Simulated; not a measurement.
# SnZn3Te, PBE0: a self-consistent calculation at fixed positions

Program: an electronic-structure code (development build), plane waves with its own PAW datasets. The cell is a known structure type with other elements put in, at an estimated volume. It was generated, and needn't be a real material.

## Input

Lengths are in Å, energies in eV and positions fractional. Keys for the starting density, mixing and convergence are left out.

```yaml
crystal:
  lattice:
    - [4.49815, 0.0, 0.0]
    - [0.0, 4.49815, 0.0]
    - [0.0, 0.0, 4.49815]
  atoms:
    - { symbol: Sn, position: [0.0, 0.0, 0.0] }
    - { symbol: Zn, position: [0.0, 0.5, 0.5] }
    - { symbol: Zn, position: [0.5, 0.0, 0.5] }
    - { symbol: Zn, position: [0.5, 0.5, 0.0] }
    - { symbol: Te, position: [0.5, 0.5, 0.5] }
kpoints:
  mp_grid: { grid: [2, 2, 2], shift: [0, 0, 0] }
magnetization:
  spin_polarized: false
scf:
  occupations: { method: cold, width: 0.0211 }
hamiltonian:
  pseudopotentials: { kind: paw }
  xc: pbe0
basis:
  ecutwfc: 420
```

## Result

The hybrid ran on the mesh above. Its free energy and density were then corrected to a 4×4×4 mesh, by adding the change that a PBE run showed between the two meshes.

- Free energy: -22960.0072 eV per cell, -4592.0014 eV per atom (its zero depends on the PAW datasets)
- Valence electrons: 66
- k-points at the start of the run: 4
- Spin: not polarised

Electrons near each atom are the smooth valence density's integral over a sphere (radii in Å: Sn 1.40, Zn 1.40, Te 1.40). The spheres may overlap, only waves up to 11 Å⁻¹ are summed, and the values aren't ionic charges.

| Atom | Electrons |
|---|---|
| Sn 1 | 12.21 |
| Zn 2 | 11.84 |
| Zn 3 | 11.84 |
| Zn 4 | 11.84 |
| Te 5 | 15.04 |

Long-wave Fourier components of the smooth valence density, as its integral over the cell times exp(-iG·r), in electrons:

| h k l | d, Å | Re | Im |
|---|---|---|---|
| 0 0 1 | 4.498 | -11.5 | 0.00 |
| 0 1 0 | 4.498 | -11.5 | 0.00 |
| 1 0 0 | 4.498 | -11.5 | 0.00 |
| 0 1 1 | 3.181 | 9.68 | 0.00 |
| 0 1 -1 | 3.181 | 9.68 | 0.00 |
| 1 0 1 | 3.181 | 9.68 | 0.00 |
| 1 0 -1 | 3.181 | 9.68 | 0.00 |
| 1 1 0 | 3.181 | 9.68 | 0.00 |
| 1 -1 0 | 3.181 | 9.68 | 0.00 |
| 1 1 1 | 2.597 | 22.0 | 0.00 |
| 1 1 -1 | 2.597 | 22.0 | 0.00 |
| 1 -1 1 | 2.597 | 22.0 | 0.00 |
| 1 -1 -1 | 2.597 | 22.0 | 0.00 |
| 0 0 2 | 2.249 | 34.1 | 0.00 |

This state isn't known to be the ground state.
